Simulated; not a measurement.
# Mg2Cu4O6, PBE +U: a self-consistent calculation at fixed positions

Program: an electronic-structure code (development build), plane waves with its own PAW datasets. The cell matches entry 2002199 of the Crystallography Open Database, at 1.048 times its volume per atom.

## Input

Lengths are in Å, energies in eV and positions fractional. Keys for the starting density, mixing and convergence are left out.

```yaml
crystal:
  lattice:
    - [4.06241446, 0.0, 0.0]
    - [0.0, 9.49589381, 0.0]
    - [0.0, 0.0, 3.23977554]
  atoms:
    - { symbol: Mg, position: [0.25, 0.25, 0.369], spin: 0.0 }
    - { symbol: Mg, position: [0.75, 0.75, 0.631], spin: 0.0 }
    - { symbol: Cu, position: [0.75, 0.086, 0.82], spin: 1.0 }
    - { symbol: Cu, position: [0.75, 0.414, 0.82], spin: 1.0 }
    - { symbol: Cu, position: [0.25, 0.914, 0.18], spin: 1.0 }
    - { symbol: Cu, position: [0.25, 0.586, 0.18], spin: 1.0 }
    - { symbol: O, position: [0.75, 0.25, 0.453], spin: 0.0 }
    - { symbol: O, position: [0.25, 0.75, 0.547], spin: 0.0 }
    - { symbol: O, position: [0.25, 0.094, 0.869], spin: 0.0 }
    - { symbol: O, position: [0.25, 0.406, 0.869], spin: 0.0 }
    - { symbol: O, position: [0.75, 0.906, 0.131], spin: 0.0 }
    - { symbol: O, position: [0.75, 0.594, 0.131], spin: 0.0 }
kpoints:
  mp_grid: { grid: [5, 2, 6], shift: [0.0, 0.5, 0.5] }
magnetization:
  spin_polarized: true
scf:
  occupations: { method: fermi_dirac, width: 0.029 }
hamiltonian:
  pseudopotentials: { kind: paw }
  xc: pbe
  hubbard: { projectors: atomic, sites: [{ species: Cu, l: d, u_eff: 3.33 }] }
basis:
  ecutwfc: 420
```

## Result

- Free energy: -33750.2535 eV per cell, -2812.5211 eV per atom (its zero depends on the PAW datasets)
- Energy extrapolated to zero smearing: -33750.2490 eV per cell
- Valence electrons: 132
- k-points at the start of the run: 9
- Spin: collinear
- Total spin moment of the cell: about 0.8 μB

Electrons near each atom are the smooth valence density's integral over a sphere (radii in Å: Mg 1.40, Cu 1.40, O 0.95). The spheres may overlap, only waves up to 11 Å⁻¹ are summed, and the values aren't ionic charges. The spin moments are the program's own, from other spheres that don't overlap.

| Atom | Electrons | Spin moment, μB |
|---|---|---|
| Mg 1 | 9.49 | 0.00 |
| Mg 2 | 9.49 | 0.00 |
| Cu 3 | 18.87 | 0.12 |
| Cu 4 | 18.87 | 0.12 |
| Cu 5 | 18.87 | 0.12 |
| Cu 6 | 18.87 | 0.12 |
| O 7 | 5.68 | 0.05 |
| O 8 | 5.68 | 0.05 |
| O 9 | 5.65 | 0.05 |
| O 10 | 5.65 | 0.05 |
| O 11 | 5.65 | 0.05 |
| O 12 | 5.65 | 0.05 |

Long-wave Fourier components of the smooth valence density, as its integral over the cell times exp(-iG·r), in electrons:

| h k l | d, Å | Re | Im |
|---|---|---|---|
| 0 2 0 | 4.748 | 12.2 | 0.00 |
| 1 1 0 | 3.735 | 15.8 | 0.00 |
| 1 -1 0 | 3.735 | -15.8 | 0.00 |
| 0 0 1 | 3.240 | 19.2 | 0.00 |
| 0 1 1 | 3.066 | 21.4 | 0.00 |
| 0 1 -1 | 3.066 | -21.4 | 0.00 |
| 0 2 1 | 2.676 | 32.2 | 0.00 |
| 0 2 -1 | 2.676 | 32.2 | 0.00 |
| 1 0 1 | 2.533 | -44.1 | 0.00 |
| 1 0 -1 | 2.533 | 44.1 | 0.00 |
| 1 3 0 | 2.497 | 43.0 | 0.00 |
| 1 -3 0 | 2.497 | -43.0 | 0.00 |
| 1 1 1 | 2.447 | 7.22 | 0.00 |
| 1 1 -1 | 2.447 | 7.22 | 0.00 |

This state isn't known to be the ground state.
